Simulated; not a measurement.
# Ba2BiSbH6, PBE: a self-consistent calculation at fixed positions

Program: an electronic-structure code (development build), plane waves with its own PAW datasets. The cell is a known structure type with other elements put in, at an estimated volume. It was generated, and needn't be a real material.

## Input

Lengths are in Å, energies in eV and positions fractional. Keys for the starting density, mixing and convergence are left out.

```yaml
crystal:
  lattice:
    - [0.0, 5.907606, 0.0]
    - [2.962176, -2.953803, 4.175593]
    - [2.993674, 2.953803, -4.175593]
  atoms:
    - { symbol: Ba, position: [0.2484, 0.7509, 0.2541] }
    - { symbol: Ba, position: [0.7516, 0.2491, 0.7459] }
    - { symbol: Bi, position: [0.0, 0.0, 0.0] }
    - { symbol: Sb, position: [0.5, 0.5, 0.5] }
    - { symbol: H, position: [0.2685, 0.3197, 0.7827] }
    - { symbol: H, position: [0.7315, 0.6803, 0.2173] }
    - { symbol: H, position: [0.23882, 0.24252, 0.29688] }
    - { symbol: H, position: [0.29318, 0.75748, 0.70312] }
    - { symbol: H, position: [0.76118, 0.75748, 0.70312] }
    - { symbol: H, position: [0.70682, 0.24252, 0.29688] }
kpoints:
  mp_grid: { grid: [4, 4, 4], shift: [0.0, 0.5, 0.5] }
magnetization:
  spin_polarized: false
scf:
  occupations: { method: methfessel_paxton, width: 0.1643 }
  lower_state_search: "off"
hamiltonian:
  pseudopotentials: { kind: paw }
  xc: pbe
basis:
  ecutwfc: 420
```

## Result

- Free energy: -30873.6984 eV per cell, -3087.3698 eV per atom (its zero depends on the PAW datasets)
- Energy extrapolated to zero smearing: -30873.7007 eV per cell
- Valence electrons: 56
- k-points at the start of the run: 22
- Spin: not polarised

Electrons near each atom are the smooth valence density's integral over a sphere (radii in Å: Ba 1.40, Bi 1.40, Sb 1.40, H 0.66). The spheres may overlap, only waves up to 11 Å⁻¹ are summed, and the values aren't ionic charges.

| Atom | Electrons |
|---|---|
| Ba 1 | 7.42 |
| Ba 2 | 7.42 |
| Bi 3 | 13.02 |
| Sb 4 | 13.36 |
| H 5 | 0.63 |
| H 6 | 0.63 |
| H 7 | 0.63 |
| H 8 | 0.63 |
| H 9 | 0.63 |
| H 10 | 0.63 |

Long-wave Fourier components of the smooth valence density, as its integral over the cell times exp(-iG·r), in electrons:

| h k l | d, Å | Re | Im |
|---|---|---|---|
| 0 0 1 | 4.858 | -1.38 | 0.00 |
| 0 1 0 | 4.840 | -0.89 | 0.00 |
| 1 -1 1 | 4.823 | -0.81 | 0.00 |
| 1 0 0 | 4.823 | -0.81 | 0.00 |
| 1 0 1 | 4.194 | 12.4 | 0.00 |
| 1 -1 0 | 4.194 | 12.4 | 0.00 |
| 0 1 -1 | 4.176 | 12.2 | 0.00 |
| 0 1 1 | 2.978 | 21.8 | 0.00 |
| 1 -1 2 | 2.963 | 22.0 | 0.00 |
| 1 0 -1 | 2.963 | 22.0 | 0.00 |
| 1 1 0 | 2.955 | 21.9 | 0.00 |
| 1 -2 1 | 2.955 | 21.9 | 0.00 |
| 2 -1 1 | 2.954 | 21.8 | 0.00 |
| 1 0 2 | 2.536 | -0.16 | 0.00 |

This state isn't known to be the ground state.
